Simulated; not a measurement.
# Te2SbAg, r2SCAN: a self-consistent calculation at fixed positions

Program: an electronic-structure code (development build), plane waves with its own PAW datasets. The cell is a known structure type with other elements put in, then strained and with its atoms displaced. It was generated, and needn't be a real material.

## Input

Lengths are in Å, energies in eV and positions fractional. Keys for the starting density, mixing and convergence are left out.

```yaml
crystal:
  lattice:
    - [2.184595, 3.752371, -0.003524]
    - [-2.136662, 3.724697, -0.007136]
    - [-0.009637, -2.503157, 7.613747]
  atoms:
    - { symbol: Te, position: [0.300848, 0.276452, 0.745884] }
    - { symbol: Te, position: [0.707632, 0.880509, 0.264607] }
    - { symbol: Sb, position: [0.416986, 0.559873, 0.498586] }
    - { symbol: Ag, position: [0.016351, 0.024765, 0.025667] }
kpoints:
  mp_grid: { grid: [5, 5, 3], shift: [0.0, 0.5, 0.5] }
magnetization:
  spin_polarized: false
scf:
  occupations: { method: fermi_dirac, width: 0.0879 }
  lower_state_search: "off"
hamiltonian:
  pseudopotentials: { kind: paw }
  xc: r2scan
basis:
  ecutwfc: 500
```

## Result

- Free energy: -28092.6798 eV per cell, -7023.1700 eV per atom (its zero depends on the PAW datasets)
- Energy extrapolated to zero smearing: -28092.6746 eV per cell
- Valence electrons: 66
- k-points at the start of the run: 38
- Spin: not polarised

Electrons near each atom are the smooth valence density's integral over a sphere (radii in Å: Te 1.40, Sb 1.40, Ag 1.40). The spheres may overlap, only waves up to 11 Å⁻¹ are summed, and the values aren't ionic charges.

| Atom | Electrons |
|---|---|
| Te 1 | 14.06 |
| Te 2 | 14.10 |
| Sb 3 | 12.94 |
| Ag 4 | 17.86 |

Long-wave Fourier components of the smooth valence density, as the integral over the cell of the density times exp(-iG·r), in electrons:

| h k l | d, Å | Re | Im |
|---|---|---|---|
| 0 0 1 | 7.610 | 2.25 | -2.88 |
| 0 0 2 | 3.805 | 1.94 | -2.98 |
| 1 0 0 | 3.712 | -0.95 | -6.33 |
| 1 1 -1 | 3.691 | 4.69 | -2.92 |
| 0 1 0 | 3.670 | 10.8 | -1.76 |
| 1 0 -1 | 3.573 | 2.63 | 5.59 |
| 1 1 0 | 3.550 | 4.90 | 8.46 |
| 0 1 -1 | 3.540 | 4.77 | 5.52 |
| 1 0 1 | 3.141 | 39.4 | 0.09 |
| 1 1 -2 | 3.131 | 39.5 | -6.51 |
| 0 1 1 | 3.113 | 36.3 | -16.3 |
| 1 0 -2 | 2.904 | 11.8 | -1.16 |
| 1 1 1 | 2.889 | 4.26 | -7.20 |
| 0 1 -2 | 2.888 | 0.85 | 6.95 |

This state isn't known to be the ground state.
